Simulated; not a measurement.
# Fe2Dy2O6, PBE +U: a self-consistent calculation at fixed positions

Program: an electronic-structure code (development build), plane waves with its own PAW datasets. The cell is a known structure type with other elements put in, at an estimated volume. It was generated, and needn't be a real material.

## Input

Lengths are in Å, energies in eV and positions fractional. Keys for the starting density, mixing and convergence are left out.

```yaml
crystal:
  lattice:
    - [5.49125903, 0.0, 0.0]
    - [-2.74562902, 4.75556972, 0.0]
    - [0.0, -3.17037618, 5.06452458]
  atoms:
    - { symbol: Fe, position: [0.35732, 0.71464, 0.07196], spin: 4.0 }
    - { symbol: Fe, position: [0.64268, 0.28536, 0.92804], spin: 4.0 }
    - { symbol: Dy, position: [0.14748, 0.29496, 0.44244], spin: 5.0 }
    - { symbol: Dy, position: [0.85252, 0.70504, 0.55756], spin: 5.0 }
    - { symbol: O, position: [0.56342, 0.51441, 0.73425] }
    - { symbol: O, position: [0.21984, 0.78326, 0.73425] }
    - { symbol: O, position: [0.95099, 0.17083, 0.73425] }
    - { symbol: O, position: [0.43658, 0.48559, 0.26575] }
    - { symbol: O, position: [0.78016, 0.21674, 0.26575] }
    - { symbol: O, position: [0.04901, 0.82917, 0.26575] }
kpoints:
  mp_grid: { grid: [4, 5, 4], shift: [0.5, 0.5, 0.5] }
magnetization:
  spin_polarized: true
scf:
  occupations: { method: fermi_dirac }
hamiltonian:
  pseudopotentials: { kind: paw }
  xc: pbe
  hubbard:
    projectors: all-electron-ortho-atomic
    sites: [{ species: Dy, l: f, u_eff: 5.86 }]
basis:
  ecutwfc: 420
```

## Result

- Free energy: -33577.6630 eV per cell, -3357.7663 eV per atom (its zero depends on the PAW datasets)
- Energy extrapolated to zero smearing: -33577.6316 eV per cell
- Valence electrons: 108
- k-points at the start of the run: 40
- Spin: collinear
- Total spin moment of the cell: about 20.0 μB

Electrons near each atom are the smooth valence density's integral over a sphere (radii in Å: Fe 1.40, Dy 1.40, O 0.95). The spheres may overlap, only waves up to 11 Å⁻¹ are summed, and the values aren't ionic charges. The spin moments are the program's own, from other spheres that don't overlap.

| Atom | Electrons | Spin moment, μB |
|---|---|---|
| Fe 1 | 14.76 | 3.81 |
| Fe 2 | 14.76 | 3.81 |
| Dy 3 | 18.52 | 4.93 |
| Dy 4 | 18.52 | 4.93 |
| O 5 | 5.69 | 0.26 |
| O 6 | 5.69 | 0.26 |
| O 7 | 5.69 | 0.26 |
| O 8 | 5.69 | 0.26 |
| O 9 | 5.69 | 0.26 |
| O 10 | 5.69 | 0.26 |

Long-wave Fourier components of the smooth valence density, as its integral over the cell times exp(-iG·r), in electrons:

| h k l | d, Å | Re | Im |
|---|---|---|---|
| 0 0 1 | 5.064 | -9.30 | 0.00 |
| 0 1 -1 | 4.538 | 4.72 | 0.00 |
| 1 0 0 | 4.538 | 4.72 | 0.00 |
| 1 -1 0 | 4.538 | 4.72 | 0.00 |
| 1 0 -1 | 4.031 | -17.2 | 0.00 |
| 0 1 0 | 4.031 | -17.2 | 0.00 |
| 1 -1 1 | 4.031 | -17.2 | 0.00 |
| 1 -1 -1 | 2.968 | -38.7 | 0.00 |
| 0 1 -2 | 2.968 | -38.7 | 0.00 |
| 1 0 1 | 2.968 | -38.7 | 0.00 |
| 1 1 -1 | 2.746 | 32.5 | 0.00 |
| 1 -2 1 | 2.746 | 32.5 | 0.00 |
| 2 -1 0 | 2.746 | 32.5 | 0.00 |
| 1 -1 2 | 2.561 | 1.64 | 0.00 |

A later search on this cell and these settings reached a lower state, so the state above isn't the ground state. An open f shell has many self-consistent states, and a run often ends in a higher one.
